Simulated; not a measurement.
# Si2Ir2Br, PBE: a self-consistent calculation at fixed positions

Program: an electronic-structure code (development build), plane waves with its own PAW datasets. The cell is a known structure type with other elements put in, then strained and with its atoms displaced. It was generated, and needn't be a real material.

## Input

Lengths are in Å, energies in eV and positions fractional. Keys for the starting density, mixing and convergence are left out.

```yaml
crystal:
  lattice:
    - [0.029995, 4.316268, -0.047915]
    - [4.151647, 0.029995, 0.042296]
    - [2.037884, 2.233102, -5.138963]
  atoms:
    - { symbol: Si, position: [0.388626, 0.342972, 0.249881] }
    - { symbol: Si, position: [0.649322, 0.629802, 0.734984] }
    - { symbol: Ir, position: [0.762159, 0.245962, 0.492364] }
    - { symbol: Ir, position: [0.242927, 0.73814, 0.50774] }
    - { symbol: Br, position: [0.991782, 0.001092, 0.000654] }
kpoints:
  mp_grid: { grid: [5, 5, 4], shift: [0.0, 0.5, 0.5] }
magnetization:
  spin_polarized: false
scf:
  occupations: { method: fermi_dirac }
  lower_state_search: "off"
hamiltonian:
  pseudopotentials: { kind: paw }
  xc: pbe
basis:
  ecutwfc: 420
```

## Result

- Free energy: -27925.9248 eV per cell, -5585.1850 eV per atom (its zero depends on the PAW datasets)
- Energy extrapolated to zero smearing: -27925.8927 eV per cell
- Valence electrons: 49
- k-points at the start of the run: 50
- Spin: not polarised

Electrons near each atom are the smooth valence density's integral over a sphere (radii in Å: Si 1.40, Ir 1.40, Br 1.40). The spheres may overlap, only waves up to 11 Å⁻¹ are summed, and the values aren't ionic charges.

| Atom | Electrons |
|---|---|
| Si 1 | 3.52 |
| Si 2 | 3.66 |
| Ir 3 | 16.01 |
| Ir 4 | 16.02 |
| Br 5 | 5.96 |

Long-wave Fourier components of the smooth valence density, as its integral over the cell times exp(-iG·r), in electrons:

| h k l | d, Å | Re | Im |
|---|---|---|---|
| 0 0 1 | 5.134 | -23.0 | -0.01 |
| 1 0 1 | 4.011 | 1.24 | 0.38 |
| 1 0 0 | 3.946 | 3.14 | 0.49 |
| 0 1 0 | 3.876 | 1.28 | -0.23 |
| 0 1 1 | 3.821 | 0.84 | -0.42 |
| 1 1 1 | 3.013 | -15.1 | -0.54 |
| 1 -1 0 | 2.970 | -14.9 | 1.01 |
| 1 0 2 | 2.712 | 2.86 | 0.07 |
| 0 1 -1 | 2.668 | 4.59 | 0.11 |
| 1 0 -1 | 2.652 | 1.42 | -0.03 |
| 0 1 2 | 2.614 | 4.27 | 0.20 |
| 1 -1 1 | 2.606 | 18.9 | -0.94 |
| 1 1 2 | 2.600 | 19.1 | 0.65 |
| 1 1 0 | 2.598 | 18.7 | 0.68 |

This state isn't known to be the ground state.
